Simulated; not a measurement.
# Hg2Pd2, PBE: a self-consistent calculation at fixed positions

Program: an electronic-structure code (development build), plane waves with its own PAW datasets. The cell is strained, with displaced atoms. It was generated, and needn't be a real material.

## Input

Lengths are in Å, energies in eV and positions fractional. Keys for the starting density, mixing and convergence are left out.

```yaml
crystal:
  lattice:
    - [4.143244, 0.006913, -0.004744]
    - [0.006913, 4.443354, -0.002113]
    - [-0.004087, -0.00182, 3.523362]
  atoms:
    - { symbol: Hg, position: [0.04554, 0.021628, 0.976387] }
    - { symbol: Pd, position: [0.008297, 0.529475, 0.560873] }
    - { symbol: Pd, position: [0.520107, 0.938593, 0.526288] }
    - { symbol: Hg, position: [0.491883, 0.51493, 0.033211] }
kpoints:
  mp_grid: { grid: [4, 4, 5], shift: [0.0, 0.0, 0.5] }
magnetization:
  spin_polarized: false
scf:
  occupations: { method: fermi_dirac }
  lower_state_search: "off"
hamiltonian:
  pseudopotentials: { kind: paw }
  xc: pbe
basis:
  ecutwfc: 420
```

## Result

- Free energy: -41572.1116 eV per cell, -10393.0279 eV per atom (its zero depends on the PAW datasets)
- Energy extrapolated to zero smearing: -41572.0859 eV per cell
- Valence electrons: 76
- k-points at the start of the run: 42
- Spin: not polarised

Electrons near each atom are the smooth valence density's integral over a sphere (radii in Å: Hg 1.40, Pd 1.40). The spheres may overlap, only waves up to 11 Å⁻¹ are summed, and the values aren't ionic charges.

| Atom | Electrons |
|---|---|
| Hg 1 | 18.83 |
| Pd 2 | 17.47 |
| Pd 3 | 17.52 |
| Hg 4 | 18.87 |

Long-wave Fourier components of the smooth valence density, as its integral over the cell times exp(-iG·r), in electrons:

| h k l | d, Å | Re | Im |
|---|---|---|---|
| 0 1 0 | 4.443 | -0.91 | 7.54 |
| 1 0 0 | 4.143 | -0.51 | -4.08 |
| 0 0 1 | 3.523 | 2.64 | 6.21 |
| 1 1 0 | 3.035 | 1.26 | -5.97 |
| 1 -1 0 | 3.025 | 2.98 | 4.14 |
| 0 1 -1 | 2.762 | 1.02 | -8.15 |
| 0 1 1 | 2.759 | -0.93 | -4.64 |
| 1 0 -1 | 2.687 | -0.09 | -10.7 |
| 1 0 1 | 2.681 | 0.58 | 1.65 |
| 1 1 -1 | 2.302 | 34.3 | 1.45 |
| 1 1 1 | 2.297 | 34.4 | -9.25 |
| 1 -1 -1 | 2.296 | 34.0 | 1.86 |
| 1 -1 1 | 2.294 | 34.4 | -8.43 |
| 0 2 0 | 2.222 | 31.7 | -1.23 |

This state isn't known to be the ground state.
